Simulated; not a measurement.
# Ru3S2, PBEsol: a self-consistent calculation at fixed positions

Program: an electronic-structure code (development build), plane waves with its own PAW datasets. The cell is a known structure type with other elements put in, at an estimated volume. It was generated, and needn't be a real material.

## Input

Lengths are in Å, energies in eV and positions fractional. Keys for the starting density, mixing and convergence are left out.

```yaml
crystal:
  lattice:
    - [4.21332952, 0.0, 0.0]
    - [0.03978608, 4.21314396, 0.0]
    - [0.03978608, 0.039404, 4.21295741]
  atoms:
    - { symbol: Ru, position: [0.5, 0.2449, 0.7551], spin: 2, spin_axis: [0.33808, 0.67549, -0.65529] }
    - { symbol: Ru, position: [0.7551, 0.5, 0.2449], spin: 2, spin_axis: [-0.74479, -0.14025, -0.6524] }
    - { symbol: Ru, position: [0.2449, 0.7551, 0.5], spin: 2, spin_axis: [-0.58433, 0.59429, -0.55261] }
    - { symbol: S, position: [0.2521, 0.2521, 0.2521] }
    - { symbol: S, position: [0.7479, 0.7479, 0.7479] }
kpoints:
  mp_grid: { grid: [4, 4, 4], shift: [0.0, 0.0, 0.0] }
magnetization:
  noncollinear: true
  spin_orbit: false
scf:
  occupations: { method: gaussian, width: 0.0126 }
hamiltonian:
  pseudopotentials: { kind: paw }
  xc: pbesol
basis:
  ecutwfc: 420
```

## Result

- Free energy: -19218.5758 eV per cell, -3843.7152 eV per atom (its zero depends on the PAW datasets)
- Energy extrapolated to zero smearing: -19218.5755 eV per cell
- Valence electrons: 60
- k-points at the start of the run: 64
- Spin: spinor wavefunctions
- Total spin moment of the cell: about (0.0, 0.0, 0.0) μB

Electrons near each atom are the smooth valence density's integral over a sphere (radii in Å: Ru 1.40, S 1.32). The spheres may overlap, only waves up to 11 Å⁻¹ are summed, and the values aren't ionic charges. The spin moments are the program's own, under a smooth weight round each atom that overlaps its neighbours', so an atom can show some of a neighbour's spin and they needn't add up to the total.

| Atom | Electrons | Spin moment (x, y, z), μB |
|---|---|---|
| Ru 1 | 15.60 | 0.01, -0.01, 0.01 |
| Ru 2 | 15.60 | 0.01, -0.01, 0.01 |
| Ru 3 | 15.60 | 0.01, -0.01, 0.01 |
| S 4 | 5.90 | 0.00, 0.00, 0.00 |
| S 5 | 5.90 | 0.00, 0.00, 0.00 |

Long-wave Fourier components of the smooth valence density, as its integral over the cell times exp(-iG·r), in electrons:

| h k l | d, Å | Re | Im |
|---|---|---|---|
| 0 1 0 | 4.213 | -11.5 | 0.00 |
| 0 0 1 | 4.213 | -11.5 | 0.00 |
| 1 0 0 | 4.213 | -11.5 | 0.00 |
| 1 1 0 | 2.993 | 4.01 | 0.00 |
| 1 0 1 | 2.993 | 4.01 | 0.00 |
| 0 1 1 | 2.993 | 4.01 | 0.00 |
| 0 1 -1 | 2.965 | -5.19 | -19.6 |
| 1 -1 0 | 2.965 | -5.19 | -19.6 |
| 1 0 -1 | 2.965 | -5.19 | 19.6 |
| 1 1 1 | 2.455 | -23.2 | 0.00 |
| 1 -1 1 | 2.425 | 7.54 | 0.00 |
| 1 1 -1 | 2.425 | 7.54 | 0.00 |
| 1 -1 -1 | 2.425 | 7.54 | 0.00 |
| 0 2 0 | 2.107 | -8.34 | 0.00 |

This state isn't known to be the ground state.
